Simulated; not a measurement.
# O6TaYBa2, r2SCAN: a self-consistent calculation at fixed positions

Program: an electronic-structure code (development build), plane waves with its own PAW datasets. The cell is strained, with displaced atoms. It was generated, and needn't be a real material.

## Input

Lengths are in Å, energies in eV and positions fractional. Keys for the starting density, mixing and convergence are left out.

```yaml
crystal:
  lattice:
    - [-0.092021, 5.955877, 0.051569]
    - [5.940065, -0.092021, 0.120257]
    - [2.838736, 2.895355, -4.065688]
  atoms:
    - { symbol: O, position: [0.27604, 0.251469, 0.997495] }
    - { symbol: O, position: [0.240265, 0.731981, 0.001195] }
    - { symbol: O, position: [0.711793, 0.751679, 0.019909] }
    - { symbol: O, position: [0.763305, 0.265371, 0.991411] }
    - { symbol: Ta, position: [0.517121, 0.502575, 0.984755] }
    - { symbol: O, position: [0.261217, 0.255634, 0.478166] }
    - { symbol: O, position: [0.742738, 0.73617, 0.523544] }
    - { symbol: "Y", position: [0.00403, 0.007639, 0.989885] }
    - { symbol: Ba, position: [0.749389, 0.252425, 0.496211] }
    - { symbol: Ba, position: [0.228284, 0.737629, 0.517899] }
kpoints:
  mp_grid: { grid: [4, 4, 4], shift: [0.0, 0.5, 0.0] }
magnetization:
  spin_polarized: false
scf:
  occupations: { method: fermi_dirac }
  lower_state_search: "off"
hamiltonian:
  pseudopotentials: { kind: paw }
  xc: r2scan
basis:
  ecutwfc: 500
```

## Result

- Free energy: -29162.9349 eV per cell, -2916.2935 eV per atom (its zero depends on the PAW datasets)
- Energy extrapolated to zero smearing: -29162.9349 eV per cell
- Valence electrons: 80
- k-points at the start of the run: 32
- Spin: not polarised

Electrons near each atom are the smooth valence density's integral over a sphere (radii in Å: O 0.95, Ta 1.40, Y 1.40, Ba 1.40). The spheres may overlap, only waves up to 11 Å⁻¹ are summed, and the values aren't ionic charges.

| Atom | Electrons |
|---|---|
| O 1 | 5.78 |
| O 2 | 5.72 |
| O 3 | 5.78 |
| O 4 | 5.77 |
| Ta 5 | 11.70 |
| O 6 | 5.77 |
| O 7 | 5.81 |
| Y 8 | 9.38 |
| Ba 9 | 7.36 |
| Ba 10 | 7.37 |

Long-wave Fourier components of the smooth valence density, as the integral over the cell of the density times exp(-iG·r), in electrons:

| h k l | d, Å | Re | Im |
|---|---|---|---|
| 0 1 0 | 4.924 | -4.01 | -0.27 |
| 1 0 0 | 4.880 | -2.74 | 0.69 |
| 1 0 1 | 4.795 | -3.45 | 0.46 |
| 0 1 1 | 4.735 | -2.69 | -0.64 |
| 1 -1 0 | 4.271 | 15.2 | -0.77 |
| 0 0 1 | 4.149 | 15.5 | 1.48 |
| 1 1 1 | 4.138 | 15.4 | -0.34 |
| 1 -1 1 | 3.000 | 9.38 | 0.76 |
| 1 1 0 | 2.993 | 9.28 | -0.90 |
| 2 0 1 | 2.977 | 9.69 | -0.52 |
| 0 2 1 | 2.967 | 9.33 | 1.10 |
| 1 -1 -1 | 2.951 | 8.61 | 0.74 |
| 1 1 2 | 2.871 | 8.62 | 1.86 |
| 1 -2 0 | 2.580 | 1.45 | 0.82 |

This state isn't known to be the ground state.
